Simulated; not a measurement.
# Mg2Ti2O6, RPBE: a self-consistent calculation at fixed positions

Program: an electronic-structure code (development build), plane waves with its own PAW datasets. The cell matches entry 9011261 of the Crystallography Open Database, at 0.963 times its volume per atom.

## Input

Lengths are in Å, energies in eV and positions fractional. Keys for the starting density, mixing and convergence are left out.

```yaml
crystal:
  lattice:
    - [2.49616354, 1.44116139, 4.5758274]
    - [-2.49616354, 1.44116139, 4.5758274]
    - [0.0, -2.88232277, 4.5758274]
  atoms:
    - { symbol: Mg, position: [0.3557, 0.3557, 0.3557] }
    - { symbol: Mg, position: [0.6443, 0.6443, 0.6443] }
    - { symbol: Ti, position: [0.1451, 0.1451, 0.1451] }
    - { symbol: Ti, position: [0.8549, 0.8549, 0.8549] }
    - { symbol: O, position: [0.56226, 0.9519, 0.22489] }
    - { symbol: O, position: [0.22489, 0.56226, 0.9519] }
    - { symbol: O, position: [0.9519, 0.22489, 0.56226] }
    - { symbol: O, position: [0.43774, 0.0481, 0.77511] }
    - { symbol: O, position: [0.77511, 0.43774, 0.0481] }
    - { symbol: O, position: [0.0481, 0.77511, 0.43774] }
kpoints:
  mp_grid: { grid: [5, 5, 5], shift: [0.5, 0.5, 0.5] }
magnetization:
  spin_polarized: false
scf:
  occupations: { method: fermi_dirac }
  lower_state_search: "off"
hamiltonian:
  pseudopotentials: { kind: paw }
  xc: rpbe
basis:
  ecutwfc: 420
```

## Result

- Free energy: -12290.3129 eV per cell, -1229.0313 eV per atom (its zero depends on the PAW datasets)
- Energy extrapolated to zero smearing: -12290.3129 eV per cell
- Valence electrons: 80
- k-points at the start of the run: 23
- Spin: not polarised

Electrons near each atom are the smooth valence density's integral over a sphere (radii in Å: Mg 1.40, Ti 1.40, O 0.95). The spheres may overlap, only waves up to 11 Å⁻¹ are summed, and the values aren't ionic charges.

| Atom | Electrons |
|---|---|
| Mg 1 | 9.73 |
| Mg 2 | 9.73 |
| Ti 3 | 12.33 |
| Ti 4 | 12.33 |
| O 5 | 5.82 |
| O 6 | 5.82 |
| O 7 | 5.82 |
| O 8 | 5.82 |
| O 9 | 5.82 |
| O 10 | 5.82 |

Long-wave Fourier components of the smooth valence density, as its integral over the cell times exp(-iG·r), in electrons:

| h k l | d, Å | Re | Im |
|---|---|---|---|
| 1 1 1 | 4.576 | -4.08 | 0.00 |
| 0 1 0 | 4.124 | 2.86 | 0.00 |
| 0 0 1 | 4.124 | 2.86 | 0.00 |
| 1 0 0 | 4.124 | 2.86 | 0.00 |
| 0 1 1 | 3.658 | -11.0 | 0.00 |
| 1 1 0 | 3.658 | -11.0 | 0.00 |
| 1 0 1 | 3.658 | -11.0 | 0.00 |
| 1 1 2 | 2.688 | -21.0 | 0.00 |
| 1 2 1 | 2.688 | -21.0 | 0.00 |
| 2 1 1 | 2.688 | -21.0 | 0.00 |
| 0 1 -1 | 2.496 | 14.0 | 0.00 |
| 1 0 -1 | 2.496 | 14.0 | 0.00 |
| 1 -1 0 | 2.496 | 14.0 | 0.00 |
| 1 2 2 | 2.318 | -0.58 | 0.00 |

This state isn't known to be the ground state.
